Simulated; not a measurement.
# TlCrO3, PBE: a self-consistent calculation at fixed positions

Program: an electronic-structure code (development build), plane waves with its own PAW datasets. The cell is a known structure type with other elements put in, at an estimated volume. It was generated, and needn't be a real material.

## Input

Lengths are in Å, energies in eV and positions fractional. Keys for the starting density, mixing and convergence are left out.

```yaml
crystal:
  lattice:
    - [3.9232651, 0.0, 0.0]
    - [0.0, 3.9232651, 0.0]
    - [0.0, 0.0, 3.9232651]
  atoms:
    - { symbol: Tl, position: [0.0, 0.0, 0.0] }
    - { symbol: Cr, position: [0.5, 0.5, 0.5] }
    - { symbol: O, position: [0.0, 0.5, 0.5] }
    - { symbol: O, position: [0.5, 0.0, 0.5] }
    - { symbol: O, position: [0.5, 0.5, 0.0] }
kpoints:
  mp_grid: { grid: [5, 5, 5], shift: [0.5, 0.5, 0.5] }
magnetization:
  spin_polarized: false
scf:
  occupations: { method: fermi_dirac }
  lower_state_search: "off"
hamiltonian:
  pseudopotentials: { kind: paw }
  xc: pbe
basis:
  ecutwfc: 420
```

## Result

- Free energy: -16522.7343 eV per cell, -3304.5469 eV per atom (its zero depends on the PAW datasets)
- Energy extrapolated to zero smearing: -16522.6927 eV per cell
- Valence electrons: 45
- k-points at the start of the run: 10
- Spin: not polarised

Electrons near each atom are the smooth valence density's integral over a sphere (radii in Å: Tl 1.40, Cr 1.40, O 0.95). The spheres may overlap, only waves up to 11 Å⁻¹ are summed, and the values aren't ionic charges.

| Atom | Electrons |
|---|---|
| Tl 1 | 11.14 |
| Cr 2 | 14.14 |
| O 3 | 5.58 |
| O 4 | 5.58 |
| O 5 | 5.58 |

Long-wave Fourier components of the smooth valence density, as the integral over the cell of the density times exp(-iG·r), in electrons:

| h k l | d, Å | Re | Im |
|---|---|---|---|
| 0 0 1 | 3.923 | -6.95 | 0.00 |
| 0 1 0 | 3.923 | -6.95 | 0.00 |
| 1 0 0 | 3.923 | -6.95 | 0.00 |
| 0 1 1 | 2.774 | 10.8 | 0.00 |
| 0 1 -1 | 2.774 | 10.8 | 0.00 |
| 1 0 1 | 2.774 | 10.8 | 0.00 |
| 1 0 -1 | 2.774 | 10.8 | 0.00 |
| 1 1 0 | 2.774 | 10.8 | 0.00 |
| 1 -1 0 | 2.774 | 10.8 | 0.00 |
| 1 1 1 | 2.265 | 7.85 | 0.00 |
| 1 1 -1 | 2.265 | 7.85 | 0.00 |
| 1 -1 1 | 2.265 | 7.85 | 0.00 |
| 1 -1 -1 | 2.265 | 7.85 | 0.00 |
| 0 0 2 | 1.962 | 18.8 | 0.00 |

This state isn't known to be the ground state. Spin polarisation was switched off, and a magnetic state may lie much lower.
